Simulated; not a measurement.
# NCa2H, r2SCAN: a self-consistent calculation at fixed positions

Program: an electronic-structure code (development build), plane waves with its own PAW datasets. The cell is a known structure type with other elements put in, then strained and with its atoms displaced. It was generated, and needn't be a real material.

## Input

Lengths are in Å, energies in eV and positions fractional. Keys for the starting density, mixing and convergence are left out.

```yaml
crystal:
  lattice:
    - [3.60995, 0.008504, -0.016778]
    - [-1.797611, 3.188167, 0.020441]
    - [-0.033377, -2.104664, 6.165429]
  atoms:
    - { symbol: "N", position: [0.551977, 0.081233, 0.530432] }
    - { symbol: Ca, position: [0.163547, 0.388893, 0.67955] }
    - { symbol: Ca, position: [0.79634, 0.558299, 0.297844] }
    - { symbol: H, position: [0.986842, 0.018999, 0.016255] }
kpoints:
  mp_grid: { grid: [6, 6, 3], shift: [0.5, 0.0, 0.0] }
magnetization:
  spin_polarized: false
scf:
  occupations: { method: fermi_dirac, width: 0.0216 }
  lower_state_search: "off"
hamiltonian:
  pseudopotentials: { kind: paw }
  xc: r2scan
basis:
  ecutwfc: 500
```

## Result

- Free energy: -4046.9162 eV per cell, -1011.7290 eV per atom (its zero depends on the PAW datasets)
- Energy extrapolated to zero smearing: -4046.9162 eV per cell
- Valence electrons: 26
- k-points at the start of the run: 54
- Spin: not polarised

Electrons near each atom are the smooth valence density's integral over a sphere (radii in Å: N 1.02, Ca 1.40, H 0.66). The spheres may overlap, only waves up to 11 Å⁻¹ are summed, and the values aren't ionic charges.

| Atom | Electrons |
|---|---|
| N 1 | 4.86 |
| Ca 2 | 8.88 |
| Ca 3 | 8.48 |
| H 4 | 0.60 |

Long-wave Fourier components of the smooth valence density, as its integral over the cell times exp(-iG·r), in electrons:

| h k l | d, Å | Re | Im |
|---|---|---|---|
| 0 0 1 | 6.173 | -9.91 | 0.45 |
| 0 1 -1 | 3.142 | -4.62 | 1.09 |
| 1 0 0 | 3.102 | 1.91 | 1.84 |
| 1 -1 0 | 3.098 | -1.53 | -0.54 |
| 0 0 2 | 3.087 | -4.19 | -2.78 |
| 0 1 0 | 3.025 | -5.68 | -3.53 |
| 1 0 -1 | 2.985 | -6.88 | -0.94 |
| 1 -1 1 | 2.960 | -6.46 | -0.28 |
| 0 1 -2 | 2.619 | 13.7 | -0.15 |
| 1 -1 -1 | 2.611 | 12.4 | 0.38 |
| 1 0 1 | 2.598 | 10.3 | -0.24 |
| 0 1 1 | 2.427 | 5.56 | 3.28 |
| 1 0 -2 | 2.404 | 0.78 | 0.03 |
| 1 -1 2 | 2.380 | 3.24 | 1.03 |

This state isn't known to be the ground state.
